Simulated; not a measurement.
# Er2Cl2O4H4, a composed functional: a self-consistent calculation at fixed positions

Program: an electronic-structure code (development build), plane waves with its own PAW datasets. The cell is strained, with displaced atoms. It was generated, and needn't be a real material.

## Input

Lengths are in Å, energies in eV and positions fractional. Keys for the starting density, mixing and convergence are left out.

```yaml
crystal:
  lattice:
    - [6.128488, -0.085699, 0.096959]
    - [-0.049566, 3.679924, -0.026138]
    - [-1.723838, -0.020542, 6.271713]
  atoms:
    - { symbol: Er, position: [0.286418, 0.208785, 0.132432] }
    - { symbol: Er, position: [0.711711, 0.741103, 0.886684] }
    - { symbol: Cl, position: [0.229137, 0.712855, 0.438747] }
    - { symbol: Cl, position: [0.756715, 0.262857, 0.59243] }
    - { symbol: O, position: [0.104028, 0.747835, 0.906218] }
    - { symbol: O, position: [0.897903, 0.238672, 0.087393] }
    - { symbol: H, position: [0.105084, 0.740599, 0.758933] }
    - { symbol: H, position: [0.859934, 0.248778, 0.202987] }
    - { symbol: O, position: [0.557396, 0.776975, 0.156103] }
    - { symbol: O, position: [0.436846, 0.257656, 0.843753] }
    - { symbol: H, position: [0.641334, 0.732891, 0.283751] }
    - { symbol: H, position: [0.347423, 0.297701, 0.702746] }
kpoints:
  mp_grid: { grid: [3, 5, 3], shift: [0.5, 0.5, 0.0] }
magnetization:
  spin_polarized: false
scf:
  occupations: { method: gaussian, width: 0.0221 }
  lower_state_search: standard
hamiltonian:
  pseudopotentials: { kind: paw }
  xc: { exchange: r2scan, correlation: pbe }
basis:
  ecutwfc: 500
```

## Result

- Free energy: -28708.2374 eV per cell, -2392.3531 eV per atom (its zero depends on the PAW datasets)
- Energy extrapolated to zero smearing: -28708.2278 eV per cell
- Valence electrons: 86
- k-points at the start of the run: 23
- Spin: not polarised

Electrons near each atom are the smooth valence density's integral over a sphere (radii in Å: Er 1.40, Cl 1.28, O 0.95, H 0.66). The spheres may overlap, only waves up to 11 Å⁻¹ are summed, and the values aren't ionic charges.

| Atom | Electrons |
|---|---|
| Er 1 | 19.82 |
| Er 2 | 19.88 |
| Cl 3 | 6.30 |
| Cl 4 | 6.31 |
| O 5 | 5.90 |
| O 6 | 6.05 |
| H 7 | 1.07 |
| H 8 | 1.46 |
| O 9 | 6.03 |
| O 10 | 5.91 |
| H 11 | 1.32 |
| H 12 | 1.08 |

Long-wave Fourier components of the smooth valence density, as the integral over the cell of the density times exp(-iG·r), in electrons:

| h k l | d, Å | Re | Im |
|---|---|---|---|
| 0 0 1 | 6.298 | 33.0 | -0.35 |
| 1 0 0 | 5.933 | -9.14 | -0.17 |
| 1 0 -1 | 4.985 | 15.9 | 1.60 |
| 1 0 1 | 3.863 | -22.7 | 2.19 |
| 0 1 0 | 3.679 | 2.46 | 0.35 |
| 0 1 -1 | 3.196 | 17.8 | 5.50 |
| 1 -1 0 | 3.170 | 17.8 | -3.23 |
| 0 1 1 | 3.158 | -10.5 | -3.31 |
| 0 0 2 | 3.149 | 3.52 | -1.08 |
| 1 0 -2 | 3.123 | 20.7 | 2.37 |
| 1 1 0 | 3.085 | -19.7 | -3.19 |
| 2 0 -1 | 2.987 | -14.6 | -0.32 |
| 1 -1 -1 | 2.981 | 16.3 | -2.11 |
| 2 0 0 | 2.966 | -23.5 | -0.67 |

This state isn't known to be the ground state. Spin polarisation was switched off, and a magnetic state may lie much lower.
